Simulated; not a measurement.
# Zr2Te6, PBE0: a self-consistent calculation at fixed positions

Program: an electronic-structure code (development build), plane waves with its own PAW datasets. The cell is a known structure type with other elements put in, then strained and with its atoms displaced. It was generated, and needn't be a real material.

## Input

Lengths are in Å, energies in eV and positions fractional. Keys for the starting density, mixing and convergence are left out.

```yaml
crystal:
  lattice:
    - [3.517026, 5.971677, -0.085817]
    - [-3.312531, 5.853612, 0.019269]
    - [-0.096245, -0.035189, 6.098728]
  atoms:
    - { symbol: Zr, position: [0.953955, 0.00994, 0.985317] }
    - { symbol: Zr, position: [0.025283, 0.91749, 0.520596] }
    - { symbol: Te, position: [0.33175, 0.739784, 0.194506] }
    - { symbol: Te, position: [0.331533, 0.01571, 0.747563] }
    - { symbol: Te, position: [0.018761, 0.34996, 0.211458] }
    - { symbol: Te, position: [0.671137, 0.337349, 0.736719] }
    - { symbol: Te, position: [0.687492, 0.005844, 0.239505] }
    - { symbol: Te, position: [0.973089, 0.674682, 0.783266] }
kpoints:
  mp_grid: { grid: [2, 2, 2], shift: [0, 0, 0] }
magnetization:
  spin_polarized: false
scf:
  occupations: { method: fermi_dirac }
hamiltonian:
  pseudopotentials: { kind: paw }
  xc: pbe0
basis:
  ecutwfc: 420
```

## Result

The hybrid ran on the mesh above. Its free energy and density were then corrected to a 3×3×3 mesh, by adding the change that a PBE run showed between the two meshes.

- Free energy: -50272.1888 eV per cell, -6284.0236 eV per atom (its zero depends on the PAW datasets)
- Valence electrons: 120
- k-points at the start of the run: 8
- Spin: not polarised

Electrons near each atom are the smooth valence density's integral over a sphere (radii in Å: Zr 1.40, Te 1.40). The spheres may overlap, only waves up to 11 Å⁻¹ are summed, and the values aren't ionic charges.

| Atom | Electrons |
|---|---|
| Zr 1 | 10.66 |
| Zr 2 | 10.30 |
| Te 3 | 14.19 |
| Te 4 | 14.00 |
| Te 5 | 13.91 |
| Te 6 | 14.16 |
| Te 7 | 14.32 |
| Te 8 | 14.42 |

Long-wave Fourier components of the smooth valence density, as the integral over the cell of the density times exp(-iG·r), in electrons:

| h k l | d, Å | Re | Im |
|---|---|---|---|
| 0 0 1 | 6.096 | 10.5 | 3.11 |
| 1 0 0 | 6.000 | 20.9 | 2.87 |
| 1 1 0 | 5.910 | 14.5 | 1.53 |
| 0 1 0 | 5.824 | 23.0 | 5.37 |
| 1 0 -1 | 4.347 | 5.73 | -0.29 |
| 1 1 -1 | 4.266 | 1.27 | -3.56 |
| 0 1 1 | 4.256 | 1.10 | -2.12 |
| 1 1 1 | 4.221 | -2.13 | -0.20 |
| 1 0 1 | 4.208 | 1.19 | 0.52 |
| 0 1 -1 | 4.167 | -2.61 | 2.67 |
| 2 1 0 | 3.464 | -28.2 | 11.1 |
| 1 -1 0 | 3.412 | -18.8 | -6.15 |
| 1 2 0 | 3.362 | -7.50 | 10.2 |
| 0 0 2 | 3.048 | -41.1 | -10.2 |

This state isn't known to be the ground state.
